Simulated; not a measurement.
# Al6K2Mn, LDA: a self-consistent calculation at fixed positions

Program: an electronic-structure code (development build), plane waves with its own PAW datasets. The cell is disordered. It was generated, and needn't be a real material.

## Input

Lengths are in Å, energies in eV and positions fractional. Keys for the starting density, mixing and convergence are left out.

```yaml
crystal:
  lattice:
    - [5.737783, -0.093257, -0.349626]
    - [0.406448, 5.303815, 0.534087]
    - [0.920838, -0.428487, 5.170563]
  atoms:
    - { symbol: Al, position: [0.3915, 0.425436, 0.774938] }
    - { symbol: Al, position: [0.67399, 0.097973, 0.510272] }
    - { symbol: Al, position: [0.351902, 0.814196, 0.528467] }
    - { symbol: Al, position: [0.688255, 0.433587, 0.125012] }
    - { symbol: Al, position: [0.35368, 0.202979, 0.230352] }
    - { symbol: Al, position: [0.522542, 0.919914, 0.919705] }
    - { symbol: K, position: [0.027119, 0.075919, 0.900715] }
    - { symbol: K, position: [0.840235, 0.595929, 0.61832] }
    - { symbol: Mn, position: [0.091956, 0.566593, 0.109365] }
kpoints:
  mp_grid: { grid: [3, 4, 4], shift: [0.0, 0.5, 0.0] }
magnetization:
  spin_polarized: false
scf:
  occupations: { method: gaussian, width: 0.021 }
  lower_state_search: "off"
hamiltonian:
  pseudopotentials: { kind: paw }
  xc: lda
basis:
  ecutwfc: 420
```

## Result

- Free energy: -9902.7882 eV per cell, -1100.3098 eV per atom (its zero depends on the PAW datasets)
- Energy extrapolated to zero smearing: -9902.7870 eV per cell
- Valence electrons: 51
- k-points at the start of the run: 24
- Spin: not polarised

Electrons near each atom are the smooth valence density's integral over a sphere (radii in Å: Al 1.40, K 1.40, Mn 1.40). The spheres may overlap, only waves up to 11 Å⁻¹ are summed, and the values aren't ionic charges.

| Atom | Electrons |
|---|---|
| Al 1 | 2.40 |
| Al 2 | 2.38 |
| Al 3 | 2.30 |
| Al 4 | 2.33 |
| Al 5 | 2.53 |
| Al 6 | 2.38 |
| K 7 | 8.16 |
| K 8 | 8.19 |
| Mn 9 | 14.46 |

Long-wave Fourier components of the smooth valence density, as its integral over the cell times exp(-iG·r), in electrons:

| h k l | d, Å | Re | Im |
|---|---|---|---|
| 1 0 0 | 5.703 | 15.0 | -2.89 |
| 0 1 0 | 5.337 | -10.6 | 4.27 |
| 0 0 1 | 5.232 | 10.6 | 0.69 |
| 1 0 1 | 4.096 | 3.54 | -10.7 |
| 1 1 0 | 3.999 | -7.64 | 4.38 |
| 1 -1 0 | 3.802 | -7.03 | -2.64 |
| 0 1 1 | 3.783 | -0.73 | 5.07 |
| 0 1 -1 | 3.691 | -2.72 | -8.06 |
| 1 0 -1 | 3.652 | 16.0 | -7.75 |
| 1 1 1 | 3.340 | 10.4 | 8.86 |
| 1 -1 1 | 3.166 | -1.07 | 15.5 |
| 1 1 -1 | 3.036 | -6.54 | 2.27 |
| 1 -1 -1 | 2.993 | -5.88 | -3.56 |
| 2 0 0 | 2.852 | 6.39 | -6.01 |

This state isn't known to be the ground state.
